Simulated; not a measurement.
# AuTb2Ge4Al6, r2SCAN: a self-consistent calculation at fixed positions

Program: an electronic-structure code (development build), plane waves with its own PAW datasets. The cell is a known structure type with other elements put in, at an estimated volume. It was generated, and needn't be a real material.

## Input

Lengths are in Å, energies in eV and positions fractional. Keys for the starting density, mixing and convergence are left out.

```yaml
crystal:
  lattice:
    - [2.123427, 3.677884, 0.0]
    - [-2.123427, 3.677884, 0.0]
    - [0.0, -2.451923, 17.071876]
  atoms:
    - { symbol: Au, position: [0.0, 0.0, 0.0] }
    - { symbol: Tb, position: [0.43416, 0.43426, 0.30258] }
    - { symbol: Tb, position: [0.56584, 0.56574, 0.69742] }
    - { symbol: Ge, position: [0.13521, 0.13521, 0.40563] }
    - { symbol: Ge, position: [0.86479, 0.86479, 0.59437] }
    - { symbol: Al, position: [0.68281, 0.68271, 0.04833] }
    - { symbol: Al, position: [0.31719, 0.31729, 0.95167] }
    - { symbol: Al, position: [0.81467, 0.81457, 0.44391] }
    - { symbol: Al, position: [0.18533, 0.18543, 0.55609] }
    - { symbol: Ge, position: [0.73393, 0.73383, 0.20169] }
    - { symbol: Ge, position: [0.26607, 0.26617, 0.79831] }
    - { symbol: Al, position: [0.05152, 0.05152, 0.15456] }
    - { symbol: Al, position: [0.94848, 0.94848, 0.84544] }
kpoints:
  mp_grid: { grid: [5, 5, 1], shift: [0.5, 0.5, 0.5] }
magnetization:
  spin_polarized: false
scf:
  occupations: { method: fermi_dirac }
  lower_state_search: standard
hamiltonian:
  pseudopotentials: { kind: paw }
  xc: r2scan
basis:
  ecutwfc: 500
```

## Result

- Free energy: -53527.0283 eV per cell, -4117.4637 eV per atom (its zero depends on the PAW datasets)
- Energy extrapolated to zero smearing: -53526.8468 eV per cell
- Valence electrons: 131
- k-points at the start of the run: 13
- Spin: not polarised

Electrons near each atom are the smooth valence density's integral over a sphere (radii in Å: Au 1.40, Tb 1.40, Ge 1.40, Al 1.40). The spheres may overlap, only waves up to 11 Å⁻¹ are summed, and the values aren't ionic charges.

| Atom | Electrons |
|---|---|
| Au 1 | 18.27 |
| Tb 2 | 16.78 |
| Tb 3 | 16.78 |
| Ge 4 | 13.28 |
| Ge 5 | 13.28 |
| Al 6 | 2.20 |
| Al 7 | 2.20 |
| Al 8 | 2.16 |
| Al 9 | 2.16 |
| Ge 10 | 13.24 |
| Ge 11 | 13.24 |
| Al 12 | 2.10 |
| Al 13 | 2.10 |

Long-wave Fourier components of the smooth valence density, as its integral over the cell times exp(-iG·r), in electrons:

| h k l | d, Å | Re | Im |
|---|---|---|---|
| 0 0 1 | 17.072 | -4.72 | 0.00 |
| 0 0 2 | 8.536 | -15.7 | 0.00 |
| 0 0 3 | 5.691 | 25.7 | 0.00 |
| 0 0 4 | 4.268 | 12.9 | 0.00 |
| 1 1 -1 | 3.668 | 3.29 | 0.00 |
| 1 0 0 | 3.668 | 3.22 | 0.00 |
| 0 1 0 | 3.668 | 3.21 | 0.00 |
| 1 1 0 | 3.640 | 6.48 | 0.00 |
| 1 0 -1 | 3.640 | 6.49 | 0.00 |
| 0 1 -1 | 3.640 | 6.46 | 0.00 |
| 1 1 -2 | 3.535 | 10.3 | 0.00 |
| 1 0 1 | 3.535 | 10.3 | 0.00 |
| 0 1 1 | 3.535 | 10.3 | 0.00 |
| 1 1 1 | 3.462 | 5.62 | 0.00 |

This state isn't known to be the ground state.
